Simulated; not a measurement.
# Br6Al2, PBEsol: a self-consistent calculation at fixed positions

Program: an electronic-structure code (development build), plane waves with its own PAW datasets. The cell is a known structure type with other elements put in, at an estimated volume. It was generated, and needn't be a real material.

## Input

Lengths are in Å, energies in eV and positions fractional. Keys for the starting density, mixing and convergence are left out.

```yaml
crystal:
  lattice:
    - [3.062463, 5.299501, 0.0]
    - [3.062463, -5.299501, 0.0]
    - [1.993998, 0.0, -6.046993]
  atoms:
    - { symbol: Br, position: [0.42689, 0.06951, 0.2248] }
    - { symbol: Br, position: [0.93049, 0.57311, 0.7752] }
    - { symbol: Br, position: [0.57311, 0.93049, 0.7752] }
    - { symbol: Br, position: [0.06951, 0.42689, 0.2248] }
    - { symbol: Br, position: [0.2147, 0.2147, 0.7737] }
    - { symbol: Br, position: [0.7853, 0.7853, 0.2263] }
    - { symbol: Al, position: [0.1662, 0.8338, 0.0] }
    - { symbol: Al, position: [0.8338, 0.1662, 0.0] }
kpoints:
  mp_grid: { grid: [4, 4, 3], shift: [0.0, 0.0, 0.0] }
magnetization:
  spin_polarized: false
scf:
  occupations: { method: fermi_dirac }
  lower_state_search: "off"
hamiltonian:
  pseudopotentials: { kind: paw }
  xc: pbesol
basis:
  ecutwfc: 420
```

## Result

- Free energy: -17476.2200 eV per cell, -2184.5275 eV per atom (its zero depends on the PAW datasets)
- Energy extrapolated to zero smearing: -17476.2200 eV per cell
- Valence electrons: 48
- k-points at the start of the run: 17
- Spin: not polarised

Electrons near each atom are the smooth valence density's integral over a sphere (radii in Å: Br 1.40, Al 1.40). The spheres may overlap, only waves up to 11 Å⁻¹ are summed, and the values aren't ionic charges.

| Atom | Electrons |
|---|---|
| Br 1 | 6.22 |
| Br 2 | 6.22 |
| Br 3 | 6.22 |
| Br 4 | 6.22 |
| Br 5 | 6.22 |
| Br 6 | 6.22 |
| Al 7 | 2.60 |
| Al 8 | 2.60 |

Long-wave Fourier components of the smooth valence density, as the integral over the cell of the density times exp(-iG·r), in electrons:

| h k l | d, Å | Re | Im |
|---|---|---|---|
| 0 0 1 | 6.047 | 9.05 | 0.00 |
| 1 -1 0 | 5.300 | -4.23 | 0.00 |
| 0 1 0 | 5.099 | 3.91 | 0.00 |
| 1 0 0 | 5.099 | 3.91 | 0.00 |
| 0 1 1 | 4.564 | 2.68 | 0.00 |
| 1 0 1 | 4.564 | 2.68 | 0.00 |
| 1 -1 1 | 3.986 | -1.41 | 0.00 |
| 1 -1 -1 | 3.986 | -1.41 | 0.00 |
| 0 1 -1 | 3.458 | 0.17 | 0.00 |
| 1 0 -1 | 3.458 | 0.17 | 0.00 |
| 0 0 2 | 3.023 | -15.5 | 0.00 |
| 1 -2 0 | 3.020 | 0.27 | 0.00 |
| 2 -1 0 | 3.020 | 0.27 | 0.00 |
| 1 1 1 | 3.016 | 0.47 | 0.00 |

This state isn't known to be the ground state.
